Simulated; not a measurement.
# YCl6SrCs2, r2SCAN: a self-consistent calculation at fixed positions

Program: an electronic-structure code (development build), plane waves with its own PAW datasets. The cell is a known structure type with other elements put in, then strained and with its atoms displaced. It was generated, and needn't be a real material.

## Input

Lengths are in Å, energies in eV and positions fractional. Keys for the starting density, mixing and convergence are left out.

```yaml
crystal:
  lattice:
    - [-0.057927, 5.501141, 5.234493]
    - [5.434051, -0.101633, 5.278199]
    - [5.249651, 5.360447, 0.082768]
  atoms:
    - { symbol: "Y", position: [0.007624, 0.048266, 0.95903] }
    - { symbol: Cl, position: [0.778137, 0.240105, 0.241979] }
    - { symbol: Cl, position: [0.221994, 0.670812, 0.268719] }
    - { symbol: Cl, position: [0.236307, 0.729936, 0.759921] }
    - { symbol: Cl, position: [0.785451, 0.268937, 0.739696] }
    - { symbol: Cl, position: [0.245486, 0.243091, 0.781319] }
    - { symbol: Cl, position: [0.793395, 0.72909, 0.206081] }
    - { symbol: Sr, position: [0.573651, 0.448024, 0.472015] }
    - { symbol: Cs, position: [0.259319, 0.233121, 0.253606] }
    - { symbol: Cs, position: [0.790195, 0.738238, 0.748213] }
kpoints:
  mp_grid: { grid: [3, 3, 3], shift: [0.5, 0.0, 0.5] }
magnetization:
  spin_polarized: false
scf:
  occupations: { method: fermi_dirac }
  lower_state_search: "off"
hamiltonian:
  pseudopotentials: { kind: paw }
  xc: r2scan
total_charge: -1
basis:
  ecutwfc: 500
```

## Result

- Free energy: -25300.6842 eV per cell, -2530.0684 eV per atom (its zero depends on the PAW datasets)
- Energy extrapolated to zero smearing: -25300.5704 eV per cell
- Valence electrons: 82
- k-points at the start of the run: 14
- Spin: not polarised

Electrons near each atom are the smooth valence density's integral over a sphere (radii in Å: Y 1.40, Cl 1.28, Sr 1.40, Cs 1.40). The spheres may overlap, only waves up to 11 Å⁻¹ are summed, and the values aren't ionic charges.

| Atom | Electrons |
|---|---|
| Y 1 | 9.28 |
| Cl 2 | 6.43 |
| Cl 3 | 6.25 |
| Cl 4 | 6.26 |
| Cl 5 | 6.38 |
| Cl 6 | 6.42 |
| Cl 7 | 6.32 |
| Sr 8 | 8.34 |
| Cs 9 | 6.71 |
| Cs 10 | 6.71 |

Long-wave Fourier components of the smooth valence density, as its integral over the cell times exp(-iG·r), in electrons:

| h k l | d, Å | Re | Im |
|---|---|---|---|
| 0 1 0 | 6.304 | -3.45 | -5.91 |
| 1 0 0 | 6.233 | 8.87 | 2.52 |
| 1 1 1 | 6.154 | 1.62 | -0.39 |
| 0 0 1 | 6.025 | 2.90 | 0.98 |
| 1 0 1 | 5.477 | 14.9 | 0.64 |
| 0 1 1 | 5.366 | 13.3 | 4.40 |
| 1 1 0 | 5.214 | 12.9 | -0.46 |
| 1 -1 0 | 3.922 | 10.1 | -3.36 |
| 2 1 1 | 3.792 | 12.7 | -5.19 |
| 1 2 1 | 3.785 | 8.68 | -0.18 |
| 0 1 -1 | 3.761 | 11.7 | -3.23 |
| 1 1 2 | 3.750 | 11.5 | 0.74 |
| 1 0 -1 | 3.695 | 10.6 | -4.95 |
| 1 -1 1 | 3.322 | 3.61 | 5.38 |

This state isn't known to be the ground state.
